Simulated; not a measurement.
# TeCd2, r2SCAN: a self-consistent calculation at fixed positions

Program: an electronic-structure code (development build), plane waves with its own PAW datasets. The cell is a known structure type with other elements put in, at an estimated volume. It was generated, and needn't be a real material.

## Input

Lengths are in Å, energies in eV and positions fractional. Keys for the starting density, mixing and convergence are left out.

```yaml
crystal:
  lattice:
    - [0.0, 3.772197, 3.772197]
    - [3.772197, 0.0, 3.772197]
    - [3.772197, 3.772197, 0.0]
  atoms:
    - { symbol: Te, position: [0.0, 0.0, 0.0] }
    - { symbol: Cd, position: [0.25, 0.25, 0.25] }
    - { symbol: Cd, position: [0.75, 0.75, 0.75] }
kpoints:
  mp_grid: { grid: [4, 4, 4], shift: [0.0, 0.0, 0.0] }
magnetization:
  spin_polarized: false
scf:
  occupations: { method: fermi_dirac }
  lower_state_search: "off"
hamiltonian:
  pseudopotentials: { kind: paw }
  xc: r2scan
basis:
  ecutwfc: 500
```

## Result

- Free energy: -23530.9818 eV per cell, -7843.6606 eV per atom (its zero depends on the PAW datasets)
- Energy extrapolated to zero smearing: -23530.9731 eV per cell
- Valence electrons: 56
- k-points at the start of the run: 8
- Spin: not polarised

Electrons near each atom are the smooth valence density's integral over a sphere (radii in Å: Te 1.40, Cd 1.40). The spheres may overlap, only waves up to 11 Å⁻¹ are summed, and the values aren't ionic charges.

| Atom | Electrons |
|---|---|
| Te 1 | 13.98 |
| Cd 2 | 18.55 |
| Cd 3 | 18.55 |

Long-wave Fourier components of the smooth valence density, as its integral over the cell times exp(-iG·r), in electrons:

| h k l | d, Å | Re | Im |
|---|---|---|---|
| 1 1 1 | 4.356 | 12.1 | 0.00 |
| 0 0 1 | 4.356 | 12.1 | 0.00 |
| 0 1 0 | 4.356 | 12.1 | 0.00 |
| 1 0 0 | 4.356 | 12.1 | 0.00 |
| 0 1 1 | 3.772 | -19.5 | 0.00 |
| 1 0 1 | 3.772 | -19.5 | 0.00 |
| 1 1 0 | 3.772 | -19.5 | 0.00 |
| 1 1 2 | 2.667 | 33.1 | 0.00 |
| 1 -1 0 | 2.667 | 33.1 | 0.00 |
| 0 1 -1 | 2.667 | 33.1 | 0.00 |
| 1 0 -1 | 2.667 | 33.1 | 0.00 |
| 1 2 1 | 2.667 | 33.1 | 0.00 |
| 2 1 1 | 2.667 | 33.1 | 0.00 |
| 1 2 2 | 2.275 | 6.97 | 0.00 |

This state isn't known to be the ground state.
